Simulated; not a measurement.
# Ho3BCe, a composed functional: a self-consistent calculation at fixed positions

Program: an electronic-structure code (development build), plane waves with its own PAW datasets. The cell is a known structure type with other elements put in, at an estimated volume. It was generated, and needn't be a real material.

## Input

Lengths are in Å, energies in eV and positions fractional. Keys for the starting density, mixing and convergence are left out.

```yaml
crystal:
  lattice:
    - [4.404532, 0.0, 0.0]
    - [0.0, 4.404532, 0.0]
    - [0.0, 0.0, 5.582724]
  atoms:
    - { symbol: Ho, position: [0.5, 0.5, 0.1201] }
    - { symbol: B, position: [0.5, 0.5, 0.68] }
    - { symbol: Ho, position: [0.0, 0.5, 0.5209] }
    - { symbol: Ho, position: [0.5, 0.0, 0.5209] }
    - { symbol: Ce, position: [0.0, 0.0, 0.0] }
kpoints:
  mp_grid: { grid: [2, 2, 2], shift: [0, 0, 0] }
magnetization:
  spin_polarized: false
scf:
  occupations: { method: fermi_dirac, width: 0.0501 }
hamiltonian:
  pseudopotentials: { kind: paw }
  xc: { preset: r2scan0, exx: 0.065 }
basis:
  ecutwfc: 500
```

## Result

The hybrid ran on the mesh above. Its free energy and density were then corrected to a 4×4×3 mesh, by adding the change that an r2SCAN run showed between the two meshes.

- Free energy: -40721.7878 eV per cell, -8144.3576 eV per atom (its zero depends on the PAW datasets)
- Valence electrons: 78
- Spin: not polarised

Electrons near each atom are the smooth valence density's integral over a sphere (radii in Å: Ho 1.40, B 1.15, Ce 1.40). The spheres may overlap, only waves up to 11 Å⁻¹ are summed, and the values aren't ionic charges.

| Atom | Electrons |
|---|---|
| Ho 1 | 19.18 |
| B 2 | 2.88 |
| Ho 3 | 19.22 |
| Ho 4 | 19.22 |
| Ce 5 | 9.40 |

Long-wave Fourier components of the smooth valence density, as its integral over the cell times exp(-iG·r), in electrons:

| h k l | d, Å | Re | Im |
|---|---|---|---|
| 0 0 1 | 5.583 | -14.9 | -5.43 |
| 0 1 0 | 4.404 | -11.5 | 0.00 |
| 1 0 0 | 4.404 | -11.5 | 0.00 |
| 0 1 1 | 3.458 | -4.44 | 8.46 |
| 0 1 -1 | 3.458 | -4.44 | -8.46 |
| 1 0 1 | 3.458 | -4.44 | 8.46 |
| 1 0 -1 | 3.458 | -4.44 | -8.46 |
| 1 1 0 | 3.115 | -7.54 | 0.00 |
| 1 -1 0 | 3.115 | -7.54 | 0.02 |
| 0 0 2 | 2.791 | 28.6 | -20.5 |
| 1 1 1 | 2.720 | 37.2 | -10.8 |
| 1 1 -1 | 2.720 | 37.2 | 10.8 |
| 1 -1 1 | 2.720 | 37.3 | -10.8 |
| 1 -1 -1 | 2.720 | 37.2 | 10.8 |

A later search on this cell and these settings reached a lower state, so the state above isn't the ground state.
